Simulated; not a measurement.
# ITmO3NBi2, r2SCAN: a self-consistent calculation at fixed positions

Program: an electronic-structure code (development build), plane waves with its own PAW datasets. The cell is a crystal's, with a point defect. It was generated, and needn't be a real material.

## Input

Lengths are in Å, energies in eV and positions fractional. Keys for the starting density, mixing and convergence are left out.

```yaml
crystal:
  lattice:
    - [3.835835, -0.006343, 0.080509]
    - [-0.006343, 3.783008, 0.005146]
    - [0.198081, 0.012661, 9.707207]
  atoms:
    - { symbol: I, position: [0.009442, 0.013515, 0.501834] }
    - { symbol: Tm, position: [0.019687, 0.98617, 0.99403] }
    - { symbol: O, position: [0.506492, 0.019237, 0.861635] }
    - { symbol: "N", position: [0.002016, 0.503787, 0.866463] }
    - { symbol: O, position: [0.513238, 0.003007, 0.14352] }
    - { symbol: O, position: [0.993564, 0.511071, 0.141497] }
    - { symbol: Bi, position: [0.503359, 0.499429, 0.741533] }
    - { symbol: Bi, position: [0.481803, 0.51573, 0.254325] }
kpoints:
  mp_grid: { grid: [5, 5, 2], shift: [0.0, 0.5, 0.0] }
magnetization:
  spin_polarized: false
scf:
  occupations: { method: fermi_dirac }
  lower_state_search: standard
hamiltonian:
  pseudopotentials: { kind: paw }
  xc: r2scan
basis:
  ecutwfc: 500
```

## Result

- Free energy: -47365.1200 eV per cell, -5920.6400 eV per atom (its zero depends on the PAW datasets)
- Energy extrapolated to zero smearing: -47364.9724 eV per cell
- Valence electrons: 93
- k-points at the start of the run: 26
- Spin: not polarised

Electrons near each atom are the smooth valence density's integral over a sphere (radii in Å: I 1.40, Tm 1.40, O 0.95, N 1.02, Bi 1.40). The spheres may overlap, only waves up to 11 Å⁻¹ are summed, and the values aren't ionic charges.

| Atom | Electrons |
|---|---|
| I 1 | 15.15 |
| Tm 2 | 21.00 |
| O 3 | 5.74 |
| N 4 | 4.83 |
| O 5 | 5.74 |
| O 6 | 5.72 |
| Bi 7 | 12.82 |
| Bi 8 | 12.82 |

Long-wave Fourier components of the smooth valence density, as its integral over the cell times exp(-iG·r), in electrons:

| h k l | d, Å | Re | Im |
|---|---|---|---|
| 0 0 1 | 9.701 | 19.1 | -0.05 |
| 0 0 2 | 4.850 | 6.81 | -0.30 |
| 1 0 0 | 3.833 | 9.39 | -3.01 |
| 0 1 0 | 3.783 | 11.4 | 1.16 |
| 1 0 1 | 3.617 | 4.98 | -1.04 |
| 0 1 1 | 3.528 | 8.37 | 3.73 |
| 0 1 -1 | 3.521 | 5.50 | 0.78 |
| 1 0 -1 | 3.516 | 6.57 | -0.81 |
| 0 0 3 | 3.234 | -8.00 | 2.72 |
| 1 0 2 | 3.070 | 43.1 | -1.67 |
| 0 1 2 | 2.987 | 41.2 | 2.09 |
| 0 1 -2 | 2.979 | 40.0 | -2.51 |
| 1 0 -2 | 2.949 | 40.5 | -2.22 |
| 1 -1 0 | 2.697 | 21.6 | -2.11 |

This state isn't known to be the ground state.
